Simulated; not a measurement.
# Pb3Nd, PBE: a self-consistent calculation at fixed positions

Program: an electronic-structure code (development build), plane waves with its own PAW datasets. The cell is a crystal's, with a point defect. It was generated, and needn't be a real material.

## Input

Lengths are in Å, energies in eV and positions fractional. Keys for the starting density, mixing and convergence are left out.

```yaml
crystal:
  lattice:
    - [4.834032, 0.063645, 0.121668]
    - [0.063645, 4.839788, -0.024411]
    - [0.121668, -0.024411, 4.789893]
  atoms:
    - { symbol: Pb, position: [0.992025, 0.021503, 0.002954] }
    - { symbol: Pb, position: [0.952054, 0.528855, 0.506027] }
    - { symbol: Pb, position: [0.53571, 0.990858, 0.52436] }
    - { symbol: Nd, position: [0.481514, 0.490188, 0.971545] }
kpoints:
  mp_grid: { grid: [4, 4, 4], shift: [0.5, 0.0, 0.0] }
magnetization:
  spin_polarized: false
scf:
  occupations: { method: fermi_dirac }
  lower_state_search: "off"
hamiltonian:
  pseudopotentials: { kind: paw }
  xc: pbe
basis:
  ecutwfc: 420
```

## Result

- Free energy: -43049.7876 eV per cell, -10762.4469 eV per atom (its zero depends on the PAW datasets)
- Energy extrapolated to zero smearing: -43049.4991 eV per cell
- Valence electrons: 56
- k-points at the start of the run: 32
- Spin: not polarised

Electrons near each atom are the smooth valence density's integral over a sphere (radii in Å: Pb 1.40, Nd 1.40). The spheres may overlap, only waves up to 11 Å⁻¹ are summed, and the values aren't ionic charges.

| Atom | Electrons |
|---|---|
| Pb 1 | 12.08 |
| Pb 2 | 12.11 |
| Pb 3 | 12.12 |
| Nd 4 | 11.57 |

Long-wave Fourier components of the smooth valence density, as the integral over the cell of the density times exp(-iG·r), in electrons:

| h k l | d, Å | Re | Im |
|---|---|---|---|
| 0 1 0 | 4.838 | 0.71 | 0.47 |
| 1 0 0 | 4.828 | 0.48 | 4.91 |
| 0 0 1 | 4.785 | -0.68 | 3.63 |
| 1 0 1 | 3.488 | 0.93 | -7.41 |
| 1 1 0 | 3.464 | -0.90 | 1.02 |
| 0 1 -1 | 3.421 | 1.04 | -3.06 |
| 0 1 1 | 3.383 | 0.92 | -4.13 |
| 1 -1 0 | 3.373 | 0.14 | 0.35 |
| 1 0 -1 | 3.316 | 1.46 | -2.24 |
| 1 1 1 | 2.845 | 26.5 | -0.22 |
| 1 -1 1 | 2.815 | 25.3 | 2.62 |
| 1 1 -1 | 2.769 | 26.2 | 0.50 |
| 1 -1 -1 | 2.702 | 24.4 | 3.06 |
| 0 2 0 | 2.419 | 21.3 | -2.34 |

This state isn't known to be the ground state. Spin polarisation was switched off, and a magnetic state may lie much lower.
